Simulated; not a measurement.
# Ag2InNd, PBE: a self-consistent calculation at fixed positions

Program: an electronic-structure code (development build), plane waves with its own PAW datasets. The cell is a known structure type with other elements put in, at an estimated volume. It was generated, and needn't be a real material.

## Input

Lengths are in Å, energies in eV and positions fractional. Keys for the starting density, mixing and convergence are left out.

```yaml
crystal:
  lattice:
    - [0.0, 3.550925, 3.550925]
    - [3.550925, 0.0, 3.550925]
    - [3.550925, 3.550925, 0.0]
  atoms:
    - { symbol: Ag, position: [0.25, 0.25, 0.25] }
    - { symbol: Ag, position: [0.75, 0.75, 0.75] }
    - { symbol: In, position: [0.0, 0.0, 0.0] }
    - { symbol: Nd, position: [0.5, 0.5, 0.5] }
kpoints:
  mp_grid: { grid: [5, 5, 5], shift: [0.0, 0.0, 0.0] }
magnetization:
  spin_polarized: false
scf:
  occupations: { method: fermi_dirac }
  lower_state_search: "off"
hamiltonian:
  pseudopotentials: { kind: paw }
  xc: pbe
basis:
  ecutwfc: 420
```

## Result

- Free energy: -28109.6133 eV per cell, -7027.4033 eV per atom (its zero depends on the PAW datasets)
- Energy extrapolated to zero smearing: -28109.2935 eV per cell
- Valence electrons: 65
- k-points at the start of the run: 10
- Spin: not polarised

Electrons near each atom are the smooth valence density's integral over a sphere (radii in Å: Ag 1.40, In 1.40, Nd 1.40). The spheres may overlap, only waves up to 11 Å⁻¹ are summed, and the values aren't ionic charges.

| Atom | Electrons |
|---|---|
| Ag 1 | 18.09 |
| Ag 2 | 18.09 |
| In 3 | 11.43 |
| Nd 4 | 11.54 |

Long-wave Fourier components of the smooth valence density, as its integral over the cell times exp(-iG·r), in electrons:

| h k l | d, Å | Re | Im |
|---|---|---|---|
| 0 0 1 | 4.100 | 0.53 | 0.00 |
| 0 1 0 | 4.100 | 0.53 | 0.00 |
| 1 0 0 | 4.100 | 0.53 | 0.00 |
| 1 1 1 | 4.100 | 0.53 | 0.00 |
| 0 1 1 | 3.551 | -11.6 | 0.00 |
| 1 0 1 | 3.551 | -11.6 | 0.00 |
| 1 1 0 | 3.551 | -11.6 | 0.00 |
| 0 1 -1 | 2.511 | 33.0 | 0.00 |
| 1 0 -1 | 2.511 | 33.0 | 0.00 |
| 1 1 2 | 2.511 | 33.0 | 0.00 |
| 1 2 1 | 2.511 | 33.0 | 0.00 |
| 1 -1 0 | 2.511 | 33.0 | 0.00 |
| 2 1 1 | 2.511 | 33.0 | 0.00 |
| 0 1 2 | 2.141 | 1.45 | 0.00 |

This state isn't known to be the ground state.
